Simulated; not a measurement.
# Au2Se4O10, PBE: a self-consistent calculation at fixed positions

Program: an electronic-structure code (development build), plane waves with its own PAW datasets. The cell is a known structure type with other elements put in, then strained and with its atoms displaced. It was generated, and needn't be a real material.

## Input

Lengths are in Å, energies in eV and positions fractional. Keys for the starting density, mixing and convergence are left out.

```yaml
crystal:
  lattice:
    - [3.905693, 5.361253, -0.035469]
    - [4.010319, -5.435422, -0.124242]
    - [3.018075, -0.068441, -5.213335]
  atoms:
    - { symbol: Au, position: [0.572494, 0.418265, 0.748748] }
    - { symbol: Au, position: [0.400949, 0.60959, 0.208001] }
    - { symbol: Se, position: [0.263848, 0.009719, 0.384554] }
    - { symbol: Se, position: [0.997946, 0.703255, 0.140648] }
    - { symbol: Se, position: [0.720867, 0.968719, 0.644104] }
    - { symbol: Se, position: [0.98205, 0.294491, 0.877647] }
    - { symbol: O, position: [0.498471, 0.925996, 0.298058] }
    - { symbol: O, position: [0.077051, 0.534489, 0.225432] }
    - { symbol: O, position: [0.497712, 0.084834, 0.720872] }
    - { symbol: O, position: [0.9031, 0.489418, 0.792311] }
    - { symbol: O, position: [0.411683, 0.289833, 0.154798] }
    - { symbol: O, position: [0.725238, 0.614305, 0.29603] }
    - { symbol: O, position: [0.605887, 0.724417, 0.792012] }
    - { symbol: O, position: [0.286286, 0.388253, 0.638931] }
    - { symbol: O, position: [0.122067, 0.899189, 0.265602] }
    - { symbol: O, position: [0.899672, 0.078133, 0.763832] }
kpoints:
  mp_grid: { grid: [3, 3, 4], shift: [0.5, 0.0, 0.0] }
magnetization:
  spin_polarized: false
scf:
  occupations: { method: fermi_dirac }
  lower_state_search: "off"
hamiltonian:
  pseudopotentials: { kind: paw }
  xc: pbe
basis:
  ecutwfc: 420
```

## Result

- Free energy: -53821.3633 eV per cell, -3363.8352 eV per atom (its zero depends on the PAW datasets)
- Energy extrapolated to zero smearing: -53821.2516 eV per cell
- Valence electrons: 162
- k-points at the start of the run: 19
- Spin: not polarised

Electrons near each atom are the smooth valence density's integral over a sphere (radii in Å: Au 1.40, Se 1.40, O 0.95). The spheres may overlap, only waves up to 11 Å⁻¹ are summed, and the values aren't ionic charges.

| Atom | Electrons |
|---|---|
| Au 1 | 17.87 |
| Au 2 | 17.87 |
| Se 3 | 17.37 |
| Se 4 | 18.39 |
| Se 5 | 17.87 |
| Se 6 | 16.63 |
| O 7 | 5.61 |
| O 8 | 6.32 |
| O 9 | 5.56 |
| O 10 | 5.90 |
| O 11 | 5.78 |
| O 12 | 5.86 |
| O 13 | 6.29 |
| O 14 | 5.60 |
| O 15 | 6.15 |
| O 16 | 5.90 |

Long-wave Fourier components of the smooth valence density, as its integral over the cell times exp(-iG·r), in electrons:

| h k l | d, Å | Re | Im |
|---|---|---|---|
| 0 1 0 | 5.757 | -9.55 | 5.44 |
| 1 0 0 | 5.714 | -8.57 | -0.40 |
| 1 -1 0 | 5.397 | 4.27 | -0.85 |
| 0 1 1 | 5.159 | 14.6 | 0.96 |
| 0 0 1 | 5.151 | 2.77 | 0.78 |
| 1 0 1 | 5.053 | -25.4 | -1.69 |
| 1 1 1 | 3.907 | 4.75 | -0.30 |
| 1 -1 -1 | 3.756 | 17.2 | -2.26 |
| 1 -1 1 | 3.697 | -26.5 | 9.79 |
| 1 1 0 | 3.385 | -0.18 | -0.26 |
| 1 0 -1 | 3.203 | 52.1 | 6.10 |
| 0 2 1 | 3.198 | -56.6 | -0.81 |
| 0 1 -1 | 3.192 | -57.4 | -1.72 |
| 1 -2 0 | 3.188 | -14.1 | 2.24 |

This state isn't known to be the ground state.
